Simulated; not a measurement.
# Ba2PdO3, PBE0: a self-consistent calculation at fixed positions

Program: an electronic-structure code (development build), plane waves with its own PAW datasets. The cell is strained, with displaced atoms. It was generated, and needn't be a real material.

## Input

Lengths are in Å, energies in eV and positions fractional. Keys for the starting density, mixing and convergence are left out.

```yaml
crystal:
  lattice:
    - [0.013297, 0.021382, 3.728399]
    - [-0.037183, -4.009993, -0.022741]
    - [6.471279, 2.05507, -1.829718]
  atoms:
    - { symbol: Ba, position: [0.353723, 0.288843, 0.701951], spin: 0.0 }
    - { symbol: Ba, position: [0.678439, 0.662424, 0.30737], spin: 0.0 }
    - { symbol: Pd, position: [0.990139, 0.994135, 0.980252], spin: 1.0 }
    - { symbol: O, position: [0.020419, 0.487573, 0.990069], spin: 0.0 }
    - { symbol: O, position: [0.175711, 0.145869, 0.279842], spin: 0.0 }
    - { symbol: O, position: [0.803781, 0.846179, 0.688162], spin: 0.0 }
kpoints:
  mp_grid: { grid: [3, 3, 2], shift: [0, 0, 0] }
magnetization:
  spin_polarized: true
scf:
  occupations: { method: fermi_dirac, width: 0.0182 }
hamiltonian:
  pseudopotentials: { kind: paw }
  xc: pbe0
basis:
  ecutwfc: 420
```

## Result

The hybrid ran on the mesh above. Its free energy and density were then corrected to a 5×5×3 mesh, by adding the change that a PBE run showed between the two meshes.

- Free energy: -20587.0618 eV per cell, -3431.1770 eV per atom (its zero depends on the PAW datasets)
- Valence electrons: 56
- k-points at the start of the run: 10
- Spin: collinear, with every site's spin moment under 0.01 μB

Electrons near each atom are the smooth valence density's integral over a sphere (radii in Å: Ba 1.40, Pd 1.40, O 0.95). The spheres may overlap, only waves up to 11 Å⁻¹ are summed, and the values aren't ionic charges.

| Atom | Electrons |
|---|---|
| Ba 1 | 7.50 |
| Ba 2 | 7.46 |
| Pd 3 | 17.98 |
| O 4 | 5.75 |
| O 5 | 5.72 |
| O 6 | 5.79 |

Long-wave Fourier components of the smooth valence density, as its integral over the cell times exp(-iG·r), in electrons:

| h k l | d, Å | Re | Im |
|---|---|---|---|
| 0 0 1 | 6.458 | 13.6 | 2.15 |
| 0 1 -1 | 3.849 | 7.26 | -3.10 |
| 0 1 0 | 3.809 | 10.6 | -0.35 |
| 1 0 0 | 3.589 | 17.0 | 0.90 |
| 1 0 -1 | 3.575 | 19.8 | -1.61 |
| 0 0 2 | 3.229 | 2.41 | 2.36 |
| 0 1 -2 | 2.962 | 4.10 | 0.51 |
| 0 1 1 | 2.907 | 4.81 | 0.93 |
| 1 0 1 | 2.828 | 12.4 | -0.46 |
| 1 0 -2 | 2.809 | 13.3 | -2.35 |
| 1 -1 0 | 2.746 | 20.4 | 0.06 |
| 1 1 -1 | 2.715 | 20.0 | 0.56 |
| 1 -1 1 | 2.543 | 1.02 | 1.77 |
| 1 -1 -1 | 2.511 | 3.26 | 0.60 |

This state isn't known to be the ground state.
